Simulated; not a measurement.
# GdSe, r2SCAN +U: a self-consistent calculation at fixed positions

Program: an electronic-structure code (development build), plane waves with its own PAW datasets. The cell is a known structure type with other elements put in, then strained and with its atoms displaced. It was generated, and needn't be a real material.

## Input

Lengths are in Å, energies in eV and positions fractional. Keys for the starting density, mixing and convergence are left out.

```yaml
crystal:
  lattice:
    - [0.084427, 2.852094, 2.728317]
    - [2.892456, -0.002668, 2.815412]
    - [2.904378, 2.95111, -0.01459]
  atoms:
    - { symbol: Gd, position: [0.959535, 0.011348, 0.954875] }
    - { symbol: Se, position: [0.515223, 0.543237, 0.486052] }
kpoints:
  mp_grid: { grid: [6, 5, 5], shift: [0.0, 0.0, 0.0] }
magnetization:
  spin_polarized: true
scf:
  occupations: { method: gaussian, width: 0.2331 }
hamiltonian:
  pseudopotentials: { kind: paw }
  xc: r2scan
  hubbard:
    projectors: all-electron-ortho-atomic
    sites: [{ species: Gd, l: f, u_eff: 6.76 }]
basis:
  ecutwfc: 500
```

## Result

- Free energy: -14827.4477 eV per cell, -7413.7239 eV per atom (its zero depends on the PAW datasets)
- Energy extrapolated to zero smearing: -14827.4323 eV per cell
- Valence electrons: 34
- k-points at the start of the run: 76
- Spin: collinear
- Total spin moment of the cell: about 7.4 μB

Electrons near each atom are the smooth valence density's integral over a sphere (radii in Å: Gd 1.40, Se 1.40). The spheres may overlap, only waves up to 11 Å⁻¹ are summed, and the values aren't ionic charges. The spin moments are the program's own, from other spheres that don't overlap.

| Atom | Electrons | Spin moment, μB |
|---|---|---|
| Gd 1 | 15.90 | 7.08 |
| Se 2 | 15.41 | -0.04 |

Eigenvalues of the Hubbard occupation matrices (spin up; spin down):

- Gd 1 4f: 1.00 1.00 1.00 1.00 1.00 1.00 1.00; 0.00 0.00 0.00 0.00 0.01 0.01 0.01

Long-wave Fourier components of the smooth valence density, as its integral over the cell times exp(-iG·r), in electrons:

| h k l | d, Å | Re | Im |
|---|---|---|---|
| 0 0 1 | 3.330 | -0.78 | 2.16 |
| 0 1 0 | 3.316 | 0.02 | 2.34 |
| 1 1 1 | 3.309 | -1.12 | 8.32 |
| 1 0 0 | 3.181 | -0.76 | 3.85 |
| 1 0 1 | 2.900 | 19.4 | 5.10 |
| 0 1 1 | 2.854 | 20.1 | 0.17 |
| 1 1 0 | 2.777 | 19.2 | -1.96 |
| 1 1 2 | 2.070 | 12.9 | 3.10 |
| 0 1 -1 | 2.043 | 13.7 | -5.12 |
| 1 2 1 | 2.018 | 12.7 | -1.62 |
| 1 -1 0 | 2.001 | 13.8 | 3.43 |
| 2 1 1 | 1.970 | 11.9 | 1.33 |
| 1 0 -1 | 1.964 | 13.8 | -1.58 |
| 1 0 2 | 1.770 | -3.17 | 3.28 |

This state isn't known to be the ground state.
